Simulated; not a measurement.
# Hg4Cl8, PBEsol: a self-consistent calculation at fixed positions

Program: an electronic-structure code (development build), plane waves with its own PAW datasets. The cell is strained, with displaced atoms. It was generated, and needn't be a real material.

## Input

Lengths are in Å, energies in eV and positions fractional. Keys for the starting density, mixing and convergence are left out.

```yaml
crystal:
  lattice:
    - [4.344593, 0.071639, 0.000927]
    - [0.210943, 12.893728, 0.122852]
    - [0.001278, 0.057524, 6.05478]
  atoms:
    - { symbol: Hg, position: [0.04837, 0.121886, 0.253607] }
    - { symbol: Hg, position: [0.950544, 0.873199, 0.756467] }
    - { symbol: Hg, position: [0.546116, 0.376498, 0.758093] }
    - { symbol: Hg, position: [0.443843, 0.626007, 0.250434] }
    - { symbol: Cl, position: [0.407991, 0.25667, 0.247223] }
    - { symbol: Cl, position: [0.599671, 0.740281, 0.7472] }
    - { symbol: Cl, position: [0.909426, 0.246165, 0.754573] }
    - { symbol: Cl, position: [0.086049, 0.755036, 0.244511] }
    - { symbol: Cl, position: [0.808625, 0.499937, 0.249529] }
    - { symbol: Cl, position: [0.192408, 0.503014, 0.750624] }
    - { symbol: Cl, position: [0.30841, 0.003636, 0.747088] }
    - { symbol: Cl, position: [0.694233, 0.996427, 0.248732] }
kpoints:
  mp_grid: { grid: [4, 2, 3], shift: [0.0, 0.0, 0.5] }
magnetization:
  spin_polarized: false
scf:
  occupations: { method: fermi_dirac }
  lower_state_search: "off"
hamiltonian:
  pseudopotentials: { kind: paw }
  xc: pbesol
basis:
  ecutwfc: 420
```

## Result

- Free energy: -63165.4173 eV per cell, -5263.7848 eV per atom (its zero depends on the PAW datasets)
- Energy extrapolated to zero smearing: -63165.4173 eV per cell
- Valence electrons: 136
- k-points at the start of the run: 14
- Spin: not polarised

Electrons near each atom are the smooth valence density's integral over a sphere (radii in Å: Hg 1.40, Cl 1.28). The spheres may overlap, only waves up to 11 Å⁻¹ are summed, and the values aren't ionic charges.

| Atom | Electrons |
|---|---|
| Hg 1 | 18.55 |
| Hg 2 | 18.54 |
| Hg 3 | 18.69 |
| Hg 4 | 18.69 |
| Cl 5 | 6.16 |
| Cl 6 | 6.18 |
| Cl 7 | 6.22 |
| Cl 8 | 6.25 |
| Cl 9 | 6.25 |
| Cl 10 | 6.27 |
| Cl 11 | 6.17 |
| Cl 12 | 6.21 |

Long-wave Fourier components of the smooth valence density, as the integral over the cell of the density times exp(-iG·r), in electrons:

| h k l | d, Å | Re | Im |
|---|---|---|---|
| 0 1 0 | 12.887 | -0.26 | 0.74 |
| 0 2 0 | 6.443 | 0.43 | -0.36 |
| 0 0 1 | 6.054 | 1.50 | -0.03 |
| 0 1 1 | 5.520 | -0.25 | -0.74 |
| 0 1 -1 | 5.440 | -0.68 | 0.65 |
| 0 2 1 | 4.455 | -61.1 | 1.39 |
| 0 2 -1 | 4.371 | 59.9 | 2.29 |
| 1 0 0 | 4.343 | 0.47 | -0.49 |
| 0 3 0 | 4.296 | 0.87 | -1.18 |
| 1 1 0 | 4.157 | 34.7 | 1.11 |
| 1 -1 0 | 4.075 | 34.7 | -0.07 |
| 1 2 0 | 3.657 | -17.3 | -0.55 |
| 1 -2 0 | 3.548 | 16.9 | -0.20 |
| 0 3 1 | 3.535 | 0.28 | -0.86 |

This state isn't known to be the ground state.
